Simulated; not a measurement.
# BeK4As2, PBE: a self-consistent calculation at fixed positions

Program: an electronic-structure code (development build), plane waves with its own PAW datasets. The cell is disordered. It was generated, and needn't be a real material.

## Input

Lengths are in Å, energies in eV and positions fractional. Keys for the starting density, mixing and convergence are left out.

```yaml
crystal:
  lattice:
    - [6.570052, 1.383422, -0.158734]
    - [-0.676806, 6.496052, 1.080025]
    - [-0.265987, -0.116904, 5.804086]
  atoms:
    - { symbol: Be, position: [0.94086, 0.380848, 0.024903] }
    - { symbol: K, position: [0.385147, 0.610721, 0.278203] }
    - { symbol: K, position: [0.807627, 0.202169, 0.502851] }
    - { symbol: As, position: [0.601992, 0.533298, 0.803197] }
    - { symbol: As, position: [0.142675, 0.601898, 0.739994] }
    - { symbol: K, position: [0.354068, 0.146274, 0.947959] }
    - { symbol: K, position: [0.860395, 0.839451, 0.067656] }
kpoints:
  mp_grid: { grid: [3, 3, 3], shift: [0.5, 0.0, 0.5] }
magnetization:
  spin_polarized: false
scf:
  occupations: { method: gaussian, width: 0.0948 }
  lower_state_search: "off"
hamiltonian:
  pseudopotentials: { kind: paw }
  xc: pbe
basis:
  ecutwfc: 420
```

## Result

- Free energy: -15955.4526 eV per cell, -2279.3504 eV per atom (its zero depends on the PAW datasets)
- Energy extrapolated to zero smearing: -15955.4436 eV per cell
- Valence electrons: 68
- k-points at the start of the run: 14
- Spin: not polarised

Electrons near each atom are the smooth valence density's integral over a sphere (radii in Å: Be 1.31, K 1.40, As 1.40). The spheres may overlap, only waves up to 11 Å⁻¹ are summed, and the values aren't ionic charges.

| Atom | Electrons |
|---|---|
| Be 1 | 1.38 |
| K 2 | 7.86 |
| K 3 | 7.84 |
| As 4 | 13.85 |
| As 5 | 13.80 |
| K 6 | 7.86 |
| K 7 | 7.86 |

Long-wave Fourier components of the smooth valence density, as its integral over the cell times exp(-iG·r), in electrons:

| h k l | d, Å | Re | Im |
|---|---|---|---|
| 1 0 0 | 6.657 | -3.65 | -0.06 |
| 0 1 0 | 6.507 | -20.7 | 8.02 |
| 0 0 1 | 5.725 | 9.98 | 18.2 |
| 1 1 0 | 4.934 | 12.4 | 8.30 |
| 0 1 1 | 4.676 | 0.03 | -11.3 |
| 1 0 -1 | 4.544 | -6.29 | -2.22 |
| 1 -1 0 | 4.416 | 2.45 | 1.74 |
| 1 0 1 | 4.162 | -2.13 | -2.30 |
| 0 1 -1 | 4.000 | 3.51 | 20.7 |
| 1 1 1 | 3.839 | -13.3 | 1.05 |
| 1 -1 -1 | 3.813 | 5.69 | -8.30 |
| 1 1 -1 | 3.643 | -10.9 | 1.41 |
| 2 0 0 | 3.329 | -4.74 | -0.79 |
| 0 2 0 | 3.253 | 5.28 | -22.4 |

This state isn't known to be the ground state.
